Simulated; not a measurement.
# BSi2Ni6, PBE: a self-consistent calculation at fixed positions

Program: an electronic-structure code (development build), plane waves with its own PAW datasets. The cell is strained, with displaced atoms. It was generated, and needn't be a real material.

## Input

Lengths are in Å, energies in eV and positions fractional. Keys for the starting density, mixing and convergence are left out.

```yaml
crystal:
  lattice:
    - [6.085224, 0.007368, 0.128869]
    - [-3.036231, 5.217902, -0.115622]
    - [0.06111, -0.028028, 2.855053]
  atoms:
    - { symbol: B, position: [0.008843, 0.00298, 0.530545] }
    - { symbol: Si, position: [0.339756, 0.683528, 0.99541] }
    - { symbol: Si, position: [0.664634, 0.320192, 0.995919] }
    - { symbol: Ni, position: [0.600738, 0.998655, 0.497604] }
    - { symbol: Ni, position: [0.390198, 0.403118, 0.480486] }
    - { symbol: Ni, position: [0.006906, 0.607907, 0.553055] }
    - { symbol: Ni, position: [0.245309, 0.006076, 0.969364] }
    - { symbol: Ni, position: [0.746244, 0.754733, 0.975981] }
    - { symbol: Ni, position: [0.9898, 0.232314, 0.016999] }
kpoints:
  mp_grid: { grid: [4, 4, 6], shift: [0.0, 0.5, 0.5] }
magnetization:
  spin_polarized: false
scf:
  occupations: { method: fermi_dirac }
  lower_state_search: "off"
hamiltonian:
  pseudopotentials: { kind: paw }
  xc: pbe
basis:
  ecutwfc: 420
```

## Result

- Free energy: -36469.6571 eV per cell, -4052.1841 eV per atom (its zero depends on the PAW datasets)
- Energy extrapolated to zero smearing: -36469.5968 eV per cell
- Valence electrons: 119
- k-points at the start of the run: 48
- Spin: not polarised

Electrons near each atom are the smooth valence density's integral over a sphere (radii in Å: B 1.15, Si 1.40, Ni 1.38). The spheres may overlap, only waves up to 11 Å⁻¹ are summed, and the values aren't ionic charges.

| Atom | Electrons |
|---|---|
| B 1 | 3.16 |
| Si 2 | 4.17 |
| Si 3 | 4.07 |
| Ni 4 | 18.37 |
| Ni 5 | 18.13 |
| Ni 6 | 18.13 |
| Ni 7 | 18.43 |
| Ni 8 | 18.29 |
| Ni 9 | 18.35 |

Long-wave Fourier components of the smooth valence density, as its integral over the cell times exp(-iG·r), in electrons:

| h k l | d, Å | Re | Im |
|---|---|---|---|
| 1 0 0 | 5.262 | 6.47 | -0.48 |
| 1 -1 0 | 5.248 | 7.57 | 2.23 |
| 0 1 0 | 5.221 | 8.91 | 0.50 |
| 2 -1 0 | 3.041 | -28.6 | -4.42 |
| 1 1 0 | 3.025 | -25.6 | 2.97 |
| 1 -2 0 | 3.017 | -26.6 | 3.29 |
| 0 0 1 | 2.853 | 0.97 | 6.02 |
| 2 0 0 | 2.631 | 6.61 | -0.58 |
| 2 -2 0 | 2.624 | 7.92 | 2.77 |
| 0 2 0 | 2.610 | 7.58 | -3.34 |
| 1 -1 1 | 2.557 | 25.5 | -3.14 |
| 1 0 1 | 2.537 | 18.5 | 6.29 |
| 0 1 -1 | 2.524 | 25.8 | -1.21 |
| 0 1 1 | 2.483 | 12.7 | -0.49 |

This state isn't known to be the ground state.
